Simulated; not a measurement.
# Ge2Y2Au2, r2SCAN: a self-consistent calculation at fixed positions

Program: an electronic-structure code (development build), plane waves with its own PAW datasets. The cell is a known structure type with other elements put in, at an estimated volume. It was generated, and needn't be a real material.

## Input

Lengths are in Å, energies in eV and positions fractional. Keys for the starting density, mixing and convergence are left out.

```yaml
crystal:
  lattice:
    - [4.423755, 0.0, 0.0]
    - [-2.211878, 3.831088, 0.0]
    - [0.0, 0.0, 7.188969]
  atoms:
    - { symbol: Ge, position: [0.3333, 0.6667, 0.2886] }
    - { symbol: Ge, position: [0.6666, 0.3333, 0.7886] }
    - { symbol: "Y", position: [0.0, 0.0, 0.9941] }
    - { symbol: "Y", position: [0.0, 0.0, 0.4941] }
    - { symbol: Au, position: [0.3333, 0.6667, 0.7] }
    - { symbol: Au, position: [0.6666, 0.3333, 0.2] }
kpoints:
  mp_grid: { grid: [5, 5, 3], shift: [0.0, 0.0, 0.5] }
magnetization:
  spin_polarized: false
scf:
  occupations: { method: fermi_dirac }
  lower_state_search: "off"
hamiltonian:
  pseudopotentials: { kind: paw }
  xc: r2scan
basis:
  ecutwfc: 500
```

## Result

- Free energy: -42657.7951 eV per cell, -7109.6325 eV per atom (its zero depends on the PAW datasets)
- Energy extrapolated to zero smearing: -42657.7773 eV per cell
- Valence electrons: 88
- k-points at the start of the run: 24
- Spin: not polarised

Electrons near each atom are the smooth valence density's integral over a sphere (radii in Å: Ge 1.40, Y 1.40, Au 1.40). The spheres may overlap, only waves up to 11 Å⁻¹ are summed, and the values aren't ionic charges.

| Atom | Electrons |
|---|---|
| Ge 1 | 13.16 |
| Ge 2 | 13.16 |
| Y 3 | 8.88 |
| Y 4 | 8.88 |
| Au 5 | 18.11 |
| Au 6 | 18.11 |

Long-wave Fourier components of the smooth valence density, as its integral over the cell times exp(-iG·r), in electrons:

| h k l | d, Å | Re | Im |
|---|---|---|---|
| 0 1 0 | 3.831 | -11.7 | 0.00 |
| 1 0 0 | 3.831 | -11.7 | -0.01 |
| 1 -1 0 | 3.831 | -11.7 | -0.01 |
| 0 0 2 | 3.595 | -28.1 | -4.93 |
| 0 1 1 | 3.381 | -3.88 | -11.3 |
| 0 1 -1 | 3.381 | 3.88 | -11.3 |
| 1 0 1 | 3.381 | 3.88 | 11.3 |
| 1 0 -1 | 3.381 | -3.88 | 11.3 |
| 1 -1 1 | 3.381 | -3.88 | -11.3 |
| 1 -1 -1 | 3.381 | 3.88 | -11.3 |
| 0 1 2 | 2.621 | 24.9 | 2.46 |
| 0 1 -2 | 2.621 | 24.9 | -2.46 |
| 1 0 2 | 2.621 | 24.9 | 2.47 |
| 1 0 -2 | 2.621 | 24.9 | -2.45 |

This state isn't known to be the ground state.
